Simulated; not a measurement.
# AuCrS2, r2SCAN +U: a self-consistent calculation at fixed positions

Program: an electronic-structure code (development build), plane waves with its own PAW datasets. The cell is strained, with displaced atoms. It was generated, and needn't be a real material.

## Input

Lengths are in Å, energies in eV and positions fractional. Keys for the starting density, mixing and convergence are left out.

```yaml
crystal:
  lattice:
    - [1.729202, 2.864604, 0.015944]
    - [-1.763919, 2.884648, 0.065504]
    - [-1.854166, 1.064838, 7.286027]
  atoms:
    - { symbol: Au, position: [0.827343, 0.352101, 0.500633] }
    - { symbol: Cr, position: [0.33573, 0.343646, 0.996718] }
    - { symbol: S, position: [0.937588, 0.11341, 0.818464] }
    - { symbol: S, position: [0.729642, 0.542908, 0.181705] }
kpoints:
  mp_grid: { grid: [6, 6, 3], shift: [0.5, 0.0, 0.0] }
magnetization:
  spin_polarized: true
scf:
  occupations: { method: fermi_dirac }
hamiltonian:
  pseudopotentials: { kind: paw }
  xc: r2scan
  hubbard:
    projectors: all-electron-ortho-atomic
    sites: [{ species: Cr, l: d, u_eff: 5.74 }]
basis:
  ecutwfc: 500
```

## Result

- Free energy: -18357.4834 eV per cell, -4589.3708 eV per atom (its zero depends on the PAW datasets)
- Energy extrapolated to zero smearing: -18357.4821 eV per cell
- Valence electrons: 45
- k-points at the start of the run: 54
- Spin: collinear
- Total spin moment of the cell: about 3.0 μB

Electrons near each atom are the smooth valence density's integral over a sphere (radii in Å: Au 1.40, Cr 1.40, S 1.32). The spheres may overlap, only waves up to 11 Å⁻¹ are summed, and the values aren't ionic charges. The spin moments are the program's own, from other spheres that don't overlap.

| Atom | Electrons | Spin moment, μB |
|---|---|---|
| Au 1 | 17.90 | -0.04 |
| Cr 2 | 13.55 | 3.02 |
| S 3 | 5.65 | -0.17 |
| S 4 | 5.61 | -0.18 |

Eigenvalues of the Hubbard occupation matrices (spin up; spin down):

- Cr 2 3d: 0.54 0.55 0.99 0.99 0.99; 0.04 0.05 0.05 0.22 0.23

Long-wave Fourier components of the smooth valence density, as its integral over the cell times exp(-iG·r), in electrons:

| h k l | d, Å | Re | Im |
|---|---|---|---|
| 0 0 1 | 7.243 | -0.18 | 0.33 |
| 0 0 2 | 3.622 | 19.4 | 0.32 |
| 0 1 1 | 2.987 | 3.95 | 5.10 |
| 1 0 0 | 2.938 | 2.64 | 5.70 |
| 1 0 -1 | 2.872 | -10.6 | -18.6 |
| 0 1 0 | 2.863 | -12.2 | -17.4 |
| 1 1 0 | 2.839 | 2.81 | -4.98 |
| 1 1 1 | 2.797 | -9.28 | 18.9 |
| 0 1 2 | 2.669 | -9.04 | -12.4 |
| 1 0 1 | 2.595 | -7.19 | -13.2 |
| 1 1 -1 | 2.512 | -5.87 | 13.5 |
| 1 0 -2 | 2.463 | -1.72 | -1.18 |
| 1 1 2 | 2.428 | -1.47 | 1.31 |
| 0 1 -1 | 2.425 | -0.50 | -1.83 |

This state isn't known to be the ground state.
